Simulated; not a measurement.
# Ge4Mg2Y4, r2SCAN: a self-consistent calculation at fixed positions

Program: an electronic-structure code (development build), plane waves with its own PAW datasets. The cell is disordered. It was generated, and needn't be a real material.

## Input

Lengths are in Å, energies in eV and positions fractional. Keys for the starting density, mixing and convergence are left out.

```yaml
crystal:
  lattice:
    - [5.647271, 0.383469, 0.627673]
    - [-0.688915, 6.063015, -0.524698]
    - [0.417271, 0.771643, 7.043482]
  atoms:
    - { symbol: Ge, position: [0.634625, 0.629371, 0.866167] }
    - { symbol: Ge, position: [0.727799, 0.770836, 0.17272] }
    - { symbol: Ge, position: [0.980192, 0.925623, 0.713379] }
    - { symbol: Ge, position: [0.178012, 0.282303, 0.695107] }
    - { symbol: Mg, position: [0.309317, 0.915458, 0.229971] }
    - { symbol: Mg, position: [0.905403, 0.13713, 0.275537] }
    - { symbol: "Y", position: [0.514491, 0.94836, 0.598959] }
    - { symbol: "Y", position: [0.127756, 0.537106, 0.018773] }
    - { symbol: "Y", position: [0.916855, 0.560695, 0.487694] }
    - { symbol: "Y", position: [0.450096, 0.37642, 0.322205] }
kpoints:
  mp_grid: { grid: [3, 3, 3], shift: [0.0, 0.0, 0.5] }
magnetization:
  spin_polarized: false
scf:
  occupations: { method: fermi_dirac }
  lower_state_search: "off"
hamiltonian:
  pseudopotentials: { kind: paw }
  xc: r2scan
basis:
  ecutwfc: 500
```

## Result

- Free energy: -36503.7080 eV per cell, -3650.3708 eV per atom (its zero depends on the PAW datasets)
- Energy extrapolated to zero smearing: -36503.6061 eV per cell
- Valence electrons: 120
- k-points at the start of the run: 14
- Spin: not polarised

Electrons near each atom are the smooth valence density's integral over a sphere (radii in Å: Ge 1.40, Mg 1.40, Y 1.40). The spheres may overlap, only waves up to 11 Å⁻¹ are summed, and the values aren't ionic charges.

| Atom | Electrons |
|---|---|
| Ge 1 | 13.03 |
| Ge 2 | 13.17 |
| Ge 3 | 13.02 |
| Ge 4 | 13.12 |
| Mg 5 | 9.07 |
| Mg 6 | 9.12 |
| Y 7 | 8.89 |
| Y 8 | 8.92 |
| Y 9 | 8.97 |
| Y 10 | 8.97 |

Long-wave Fourier components of the smooth valence density, as its integral over the cell times exp(-iG·r), in electrons:

| h k l | d, Å | Re | Im |
|---|---|---|---|
| 0 0 1 | 6.986 | -4.74 | 0.03 |
| 0 1 0 | 6.113 | 0.40 | 14.6 |
| 1 0 0 | 5.598 | 8.66 | 4.88 |
| 1 0 1 | 4.800 | 2.60 | 13.1 |
| 0 1 1 | 4.661 | -8.33 | 13.4 |
| 0 1 -1 | 4.543 | -11.8 | 16.0 |
| 1 -1 0 | 4.253 | 26.1 | 6.75 |
| 1 0 -1 | 4.035 | -10.2 | -4.21 |
| 1 1 0 | 4.014 | -18.9 | -8.16 |
| 1 -1 1 | 3.836 | 5.75 | 20.2 |
| 1 1 1 | 3.718 | 3.31 | -9.53 |
| 0 0 2 | 3.493 | -29.2 | -10.4 |
| 1 -1 -1 | 3.459 | 7.49 | -8.93 |
| 1 1 -1 | 3.283 | 0.27 | 2.28 |

This state isn't known to be the ground state.
